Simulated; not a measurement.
# Cu2O2, r2SCAN: a self-consistent calculation at fixed positions

Program: an electronic-structure code (development build), plane waves with its own PAW datasets. The cell is a known structure type with other elements put in, at an estimated volume. It was generated, and needn't be a real material.

## Input

Lengths are in Å, energies in eV and positions fractional. Keys for the starting density, mixing and convergence are left out.

```yaml
crystal:
  lattice:
    - [4.1757021, 2.08785105, 2.08785105]
    - [2.08785105, 4.1757021, 2.08785105]
    - [2.08785105, 2.08785105, 4.1757021]
  atoms:
    - { symbol: Cu, position: [0.0, 0.0, 0.0], spin: 1.0 }
    - { symbol: Cu, position: [0.5, 0.5, 0.5], spin: 1.0 }
    - { symbol: O, position: [0.25, 0.25, 0.25] }
    - { symbol: O, position: [0.75, 0.75, 0.75] }
kpoints:
  mp_grid: { grid: [7, 7, 7], shift: [0.0, 0.0, 0.0] }
magnetization:
  spin_polarized: true
scf:
  occupations: { method: gaussian, width: 0.0264 }
hamiltonian:
  pseudopotentials: { kind: paw }
  xc: r2scan
basis:
  ecutwfc: 500
```

## Result

- Free energy: -14396.7779 eV per cell, -3599.1945 eV per atom (its zero depends on the PAW datasets)
- Energy extrapolated to zero smearing: -14396.7777 eV per cell
- Valence electrons: 50
- k-points at the start of the run: 44
- Spin: collinear
- Total spin moment of the cell: about 2.0 μB

Electrons near each atom are the smooth valence density's integral over a sphere (radii in Å: Cu 1.40, O 0.95). The spheres may overlap, only waves up to 11 Å⁻¹ are summed, and the values aren't ionic charges. The spin moments are the program's own, from other spheres that don't overlap.

| Atom | Electrons | Spin moment, μB |
|---|---|---|
| Cu 1 | 18.81 | 0.64 |
| Cu 2 | 18.81 | 0.64 |
| O 3 | 5.70 | 0.35 |
| O 4 | 5.70 | 0.35 |

Long-wave Fourier components of the smooth valence density, as its integral over the cell times exp(-iG·r), in electrons:

| h k l | d, Å | Re | Im |
|---|---|---|---|
| 1 0 1 | 2.411 | 18.4 | 0.00 |
| 2 2 2 | 2.411 | 18.4 | 0.00 |
| 0 1 1 | 2.411 | 18.4 | 0.00 |
| 1 1 0 | 2.411 | 18.4 | 0.00 |
| 1 1 2 | 2.088 | 30.0 | 0.00 |
| 1 2 1 | 2.088 | 30.0 | 0.00 |
| 2 1 1 | 2.088 | 30.0 | 0.00 |
| 0 1 -1 | 1.476 | 20.4 | 0.00 |
| 2 3 3 | 1.476 | 20.4 | 0.00 |
| 3 2 3 | 1.476 | 20.4 | 0.00 |
| 1 0 -1 | 1.476 | 20.4 | 0.00 |
| 1 -1 0 | 1.476 | 20.4 | 0.00 |
| 3 3 2 | 1.476 | 20.4 | 0.00 |
| 2 1 3 | 1.259 | 11.4 | 0.00 |

This state isn't known to be the ground state.
